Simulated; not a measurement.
# W4, a composed functional: a self-consistent calculation at fixed positions

Program: an electronic-structure code (development build), plane waves with its own PAW datasets. The cell is strained, with displaced atoms. It was generated, and needn't be a real material.

## Input

Lengths are in Å, energies in eV and positions fractional. Keys for the starting density, mixing and convergence are left out.

```yaml
crystal:
  lattice:
    - [-1.605328, 4.699589, 1.589924]
    - [1.618601, 1.558948, 4.80579]
    - [1.647224, 1.591268, -1.622244]
  atoms:
    - { symbol: W, position: [0.991985, 0.998402, 0.022345] }
    - { symbol: W, position: [0.483586, 0.504085, 0.946056] }
    - { symbol: W, position: [0.484061, 0.963574, 0.452057] }
    - { symbol: W, position: [0.019167, 0.453528, 0.450134] }
kpoints:
  mp_grid: { grid: [4, 4, 7], shift: [0.5, 0.5, 0.5] }
magnetization:
  spin_polarized: false
scf:
  occupations: { method: fermi_dirac }
  lower_state_search: "off"
hamiltonian:
  pseudopotentials: { kind: paw }
  xc:
    exchange: { pbe: { weight: 1.0, kappa: 0.598, mu: 0.2641 } }
    correlation: pbe
basis:
  ecutwfc: 420
```

## Result

- Free energy: -41745.7247 eV per cell, -10436.4312 eV per atom (its zero depends on the PAW datasets)
- Energy extrapolated to zero smearing: -41745.6936 eV per cell
- Valence electrons: 56
- k-points at the start of the run: 56
- Spin: not polarised

Electrons near each atom are the smooth valence density's integral over a sphere (radii in Å: W 1.40). The spheres may overlap, only waves up to 11 Å⁻¹ are summed, and the values aren't ionic charges.

| Atom | Electrons |
|---|---|
| W 1 | 12.64 |
| W 2 | 12.63 |
| W 3 | 12.65 |
| W 4 | 12.64 |

Long-wave Fourier components of the smooth valence density, as its integral over the cell times exp(-iG·r), in electrons:

| h k l | d, Å | Re | Im |
|---|---|---|---|
| 0 1 0 | 4.557 | 0.18 | -0.27 |
| 1 0 0 | 4.497 | 0.02 | -2.84 |
| 1 1 0 | 4.473 | 0.66 | -3.70 |
| 0 0 1 | 2.663 | 0.18 | -2.68 |
| 0 1 -1 | 2.643 | 0.36 | 3.53 |
| 1 -1 0 | 2.624 | 0.52 | 4.39 |
| 1 0 1 | 2.616 | 0.18 | -1.97 |
| 1 2 0 | 2.610 | 0.27 | -0.36 |
| 2 1 0 | 2.576 | -0.48 | 1.78 |
| 1 1 -1 | 2.298 | 19.8 | -0.86 |
| 0 2 0 | 2.278 | 18.4 | 4.73 |
| 1 1 1 | 2.278 | 17.8 | 6.81 |
| 1 -1 1 | 2.259 | 18.8 | 2.06 |
| 2 0 0 | 2.248 | 18.9 | 1.28 |

This state isn't known to be the ground state.
